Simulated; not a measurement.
# Rh2YSi2, r2SCAN: a self-consistent calculation at fixed positions

Program: an electronic-structure code (development build), plane waves with its own PAW datasets. The cell is disordered. It was generated, and needn't be a real material.

## Input

Lengths are in Å, energies in eV and positions fractional. Keys for the starting density, mixing and convergence are left out.

```yaml
crystal:
  lattice:
    - [5.072728, 0.431171, 0.362371]
    - [-0.100488, 4.102863, -0.076186]
    - [-0.634863, 0.341102, 4.131327]
  atoms:
    - { symbol: Rh, position: [0.596713, 0.936076, 0.118642] }
    - { symbol: Rh, position: [0.791671, 0.213749, 0.615918] }
    - { symbol: "Y", position: [0.085232, 0.534597, 0.129236] }
    - { symbol: Si, position: [0.263115, 0.124622, 0.696458] }
    - { symbol: Si, position: [0.440414, 0.615579, 0.683776] }
kpoints:
  mp_grid: { grid: [4, 5, 4], shift: [0.5, 0.0, 0.0] }
magnetization:
  spin_polarized: false
scf:
  occupations: { method: gaussian, width: 0.0558 }
  lower_state_search: "off"
hamiltonian:
  pseudopotentials: { kind: paw }
  xc: r2scan
basis:
  ecutwfc: 500
```

## Result

- Free energy: -17969.9266 eV per cell, -3593.9853 eV per atom (its zero depends on the PAW datasets)
- Energy extrapolated to zero smearing: -17969.9247 eV per cell
- Valence electrons: 53
- k-points at the start of the run: 40
- Spin: not polarised

Electrons near each atom are the smooth valence density's integral over a sphere (radii in Å: Rh 1.40, Y 1.40, Si 1.40). The spheres may overlap, only waves up to 11 Å⁻¹ are summed, and the values aren't ionic charges.

| Atom | Electrons |
|---|---|
| Rh 1 | 16.38 |
| Rh 2 | 16.43 |
| Y 3 | 8.97 |
| Si 4 | 3.94 |
| Si 5 | 3.89 |

Long-wave Fourier components of the smooth valence density, as its integral over the cell times exp(-iG·r), in electrons:

| h k l | d, Å | Re | Im |
|---|---|---|---|
| 1 0 0 | 5.080 | -3.69 | 14.4 |
| 0 0 1 | 4.172 | 3.27 | -1.42 |
| 0 1 0 | 4.087 | 8.04 | -6.24 |
| 1 0 -1 | 3.354 | -2.02 | -8.50 |
| 1 1 0 | 3.289 | -3.71 | 4.45 |
| 1 0 1 | 3.107 | -8.54 | -1.02 |
| 1 -1 0 | 3.089 | -19.4 | 16.4 |
| 0 1 1 | 3.030 | 12.9 | 10.3 |
| 0 1 -1 | 2.821 | -8.08 | 12.4 |
| 1 -1 -1 | 2.612 | -3.94 | 1.92 |
| 1 1 1 | 2.592 | -11.8 | 18.7 |
| 1 1 -1 | 2.574 | -20.0 | -10.8 |
| 2 0 0 | 2.540 | -2.87 | -7.11 |
| 1 -1 1 | 2.370 | 2.56 | 4.21 |

This state isn't known to be the ground state.
